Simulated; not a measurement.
# CrSe2Li, PBE: a self-consistent calculation at fixed positions

Program: an electronic-structure code (development build), plane waves with its own PAW datasets. The cell is a known structure type with other elements put in, then strained and with its atoms displaced. It was generated, and needn't be a real material.

## Input

Lengths are in Å, energies in eV and positions fractional. Keys for the starting density, mixing and convergence are left out.

```yaml
crystal:
  lattice:
    - [1.847297, 3.169715, -0.001109]
    - [-1.825828, 3.15732, 0.00593]
    - [-0.01226, 0.004848, 6.350984]
  atoms:
    - { symbol: Cr, position: [0.012668, 0.979669, 0.979236] }
    - { symbol: Se, position: [0.402369, 0.277844, 0.164277] }
    - { symbol: Se, position: [0.746009, 0.603634, 0.727742] }
    - { symbol: Li, position: [0.027425, 0.005572, 0.484172] }
kpoints:
  mp_grid: { grid: [6, 6, 3], shift: [0.0, 0.0, 0.5] }
magnetization:
  spin_polarized: false
scf:
  occupations: { method: fermi_dirac }
  lower_state_search: "off"
hamiltonian:
  pseudopotentials: { kind: paw }
  xc: pbe
basis:
  ecutwfc: 420
```

## Result

- Free energy: -14522.5341 eV per cell, -3630.6335 eV per atom (its zero depends on the PAW datasets)
- Energy extrapolated to zero smearing: -14522.4355 eV per cell
- Valence electrons: 49
- k-points at the start of the run: 56
- Spin: not polarised

Electrons near each atom are the smooth valence density's integral over a sphere (radii in Å: Cr 1.40, Se 1.40, Li 1.40). The spheres may overlap, only waves up to 11 Å⁻¹ are summed, and the values aren't ionic charges.

| Atom | Electrons |
|---|---|
| Cr 1 | 13.44 |
| Se 2 | 15.19 |
| Se 3 | 15.05 |
| Li 4 | 2.67 |

Long-wave Fourier components of the smooth valence density, as its integral over the cell times exp(-iG·r), in electrons:

| h k l | d, Å | Re | Im |
|---|---|---|---|
| 0 0 1 | 6.351 | 15.4 | 3.33 |
| 1 0 0 | 3.186 | 2.04 | 3.74 |
| 0 0 2 | 3.175 | -5.01 | -10.3 |
| 0 1 0 | 3.167 | 0.58 | -3.14 |
| 1 1 0 | 3.163 | 0.14 | 1.16 |
| 1 0 -1 | 2.851 | 18.3 | -13.1 |
| 1 0 1 | 2.845 | -12.7 | 3.17 |
| 0 1 1 | 2.839 | -7.95 | -10.7 |
| 1 1 1 | 2.833 | 22.2 | 5.60 |
| 1 1 -1 | 2.830 | -10.7 | 8.14 |
| 0 1 -1 | 2.830 | 22.6 | 0.72 |
| 1 0 -2 | 2.252 | 14.0 | -15.3 |
| 0 1 2 | 2.247 | 9.69 | 5.23 |
| 1 0 2 | 2.246 | 10.4 | 1.74 |

This state isn't known to be the ground state.
